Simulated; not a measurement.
# CdPtC6N6, a composed functional: a self-consistent calculation at fixed positions

Program: an electronic-structure code (development build), plane waves with its own PAW datasets. The cell is strained, with displaced atoms. It was generated, and needn't be a real material.

## Input

Lengths are in Å, energies in eV and positions fractional. Keys for the starting density, mixing and convergence are left out.

```yaml
crystal:
  lattice:
    - [-0.1913006, 5.61376409, 5.57974368]
    - [5.43902225, 0.01395437, 5.37448871]
    - [5.62343535, 5.59292222, -0.17045873]
  atoms:
    - { symbol: Cd, position: [0.49200429, 0.50262828, 0.51126837] }
    - { symbol: Pt, position: [0.99899693, 0.01580314, 0.9919832] }
    - { symbol: C, position: [0.17859428, 0.19113583, 0.81500877] }
    - { symbol: C, position: [0.8067177, 0.82075868, 0.18925745] }
    - { symbol: C, position: [0.81486303, 0.18273294, 0.18718293] }
    - { symbol: C, position: [0.18607928, 0.80853884, 0.813525] }
    - { symbol: C, position: [0.18704278, 0.80636805, 0.19326747] }
    - { symbol: C, position: [0.81526048, 0.18837338, 0.80980316] }
    - { symbol: "N", position: [0.28358894, 0.28997667, 0.71317514] }
    - { symbol: "N", position: [0.70715261, 0.71823433, 0.29165635] }
    - { symbol: "N", position: [0.71323521, 0.28454789, 0.27570041] }
    - { symbol: "N", position: [0.29693356, 0.7122439, 0.72129771] }
    - { symbol: "N", position: [0.28497289, 0.71418337, 0.28286139] }
    - { symbol: "N", position: [0.71074604, 0.29175438, 0.71614553] }
kpoints:
  mp_grid: { grid: [3, 3, 3], shift: [0.0, 0.5, 0.0] }
magnetization:
  spin_polarized: false
scf:
  occupations: { method: fermi_dirac }
  lower_state_search: "off"
hamiltonian:
  pseudopotentials: { kind: paw }
  xc:
    exchange: { pbe: { weight: 1.0, kappa: 0.583, mu: 0.2221 } }
    correlation: lyp
basis:
  ecutwfc: 420
```

## Result

- Free energy: -24547.0090 eV per cell, -1753.3578 eV per atom (its zero depends on the PAW datasets)
- Energy extrapolated to zero smearing: -24547.0090 eV per cell
- Valence electrons: 92
- k-points at the start of the run: 14
- Spin: not polarised

Electrons near each atom are the smooth valence density's integral over a sphere (radii in Å: Cd 1.40, Pt 1.40, C 1.06, N 1.02). The spheres may overlap, only waves up to 11 Å⁻¹ are summed, and the values aren't ionic charges.

| Atom | Electrons |
|---|---|
| Cd 1 | 18.50 |
| Pt 2 | 17.38 |
| C 3 | 4.79 |
| C 4 | 4.72 |
| C 5 | 5.00 |
| C 6 | 4.92 |
| C 7 | 5.03 |
| C 8 | 4.83 |
| N 9 | 5.35 |
| N 10 | 5.37 |
| N 11 | 5.50 |
| N 12 | 5.51 |
| N 13 | 5.58 |
| N 14 | 5.41 |

Long-wave Fourier components of the smooth valence density, as its integral over the cell times exp(-iG·r), in electrons:

| h k l | d, Å | Re | Im |
|---|---|---|---|
| 1 0 0 | 6.619 | -0.71 | -0.71 |
| 0 0 1 | 6.586 | -0.03 | 1.98 |
| 1 1 1 | 6.324 | 0.82 | 0.05 |
| 0 1 0 | 6.303 | -0.75 | -1.17 |
| 0 1 1 | 5.617 | 50.8 | -3.32 |
| 1 0 1 | 5.596 | 50.8 | 0.55 |
| 1 1 0 | 5.553 | 51.0 | -0.92 |
| 1 0 -1 | 4.089 | 20.2 | 1.16 |
| 1 -1 0 | 3.966 | 19.9 | 3.60 |
| 1 1 2 | 3.963 | 19.0 | -1.91 |
| 2 1 1 | 3.954 | 19.9 | -0.86 |
| 0 1 -1 | 3.930 | 19.6 | -0.72 |
| 1 2 1 | 3.823 | 19.2 | -2.46 |
| 1 -1 -1 | 3.450 | -2.52 | -1.50 |

This state isn't known to be the ground state.
